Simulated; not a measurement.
# CaO, a composed functional: a self-consistent calculation at fixed positions

Program: an electronic-structure code (development build), plane waves with its own PAW datasets. The cell is a known structure type with other elements put in, at an estimated volume. It was generated, and needn't be a real material.

## Input

Lengths are in Å, energies in eV and positions fractional. Keys for the starting density, mixing and convergence are left out.

```yaml
crystal:
  lattice:
    - [0.0, 2.558935, 2.558935]
    - [2.558935, 0.0, 2.558935]
    - [2.558935, 2.558935, 0.0]
  atoms:
    - { symbol: Ca, position: [0.0, 0.0, 0.0] }
    - { symbol: O, position: [0.5, 0.5, 0.5] }
kpoints:
  mp_grid: { grid: [4, 4, 4], shift: [0, 0, 0] }
magnetization:
  spin_polarized: false
scf:
  occupations: { method: cold, width: 0.074 }
hamiltonian:
  pseudopotentials: { kind: paw }
  xc: { exchange: pbe, correlation: pbe, exx: { coeff: 0.116 } }
basis:
  ecutwfc: 420
```

## Result

The hybrid ran on the mesh above. Its free energy and density were then corrected to a 6×6×6 mesh, by adding the change that a PBE run showed between the two meshes.

- Free energy: -2387.8544 eV per cell, -1193.9272 eV per atom (its zero depends on the PAW datasets)
- Valence electrons: 16
- k-points at the start of the run: 8
- Spin: not polarised

Electrons near each atom are the smooth valence density's integral over a sphere (radii in Å: Ca 1.40, O 0.95). The spheres may overlap, only waves up to 11 Å⁻¹ are summed, and the values aren't ionic charges.

| Atom | Electrons |
|---|---|
| Ca 1 | 8.41 |
| O 2 | 5.59 |

Long-wave Fourier components of the smooth valence density, as its integral over the cell times exp(-iG·r), in electrons:

| h k l | d, Å | Re | Im |
|---|---|---|---|
| 0 0 1 | 2.955 | 1.01 | 0.00 |
| 0 1 0 | 2.955 | 1.01 | 0.00 |
| 1 0 0 | 2.955 | 1.01 | 0.00 |
| 1 1 1 | 2.955 | 1.01 | 0.00 |
| 0 1 1 | 2.559 | 8.94 | 0.00 |
| 1 0 1 | 2.559 | 8.94 | 0.00 |
| 1 1 0 | 2.559 | 8.94 | 0.00 |
| 0 1 -1 | 1.809 | 5.53 | 0.00 |
| 1 0 -1 | 1.809 | 5.53 | 0.00 |
| 1 1 2 | 1.809 | 5.53 | 0.00 |
| 1 2 1 | 1.809 | 5.53 | 0.00 |
| 1 -1 0 | 1.809 | 5.53 | 0.00 |
| 2 1 1 | 1.809 | 5.53 | 0.00 |
| 0 1 2 | 1.543 | 0.34 | 0.00 |

This state isn't known to be the ground state.
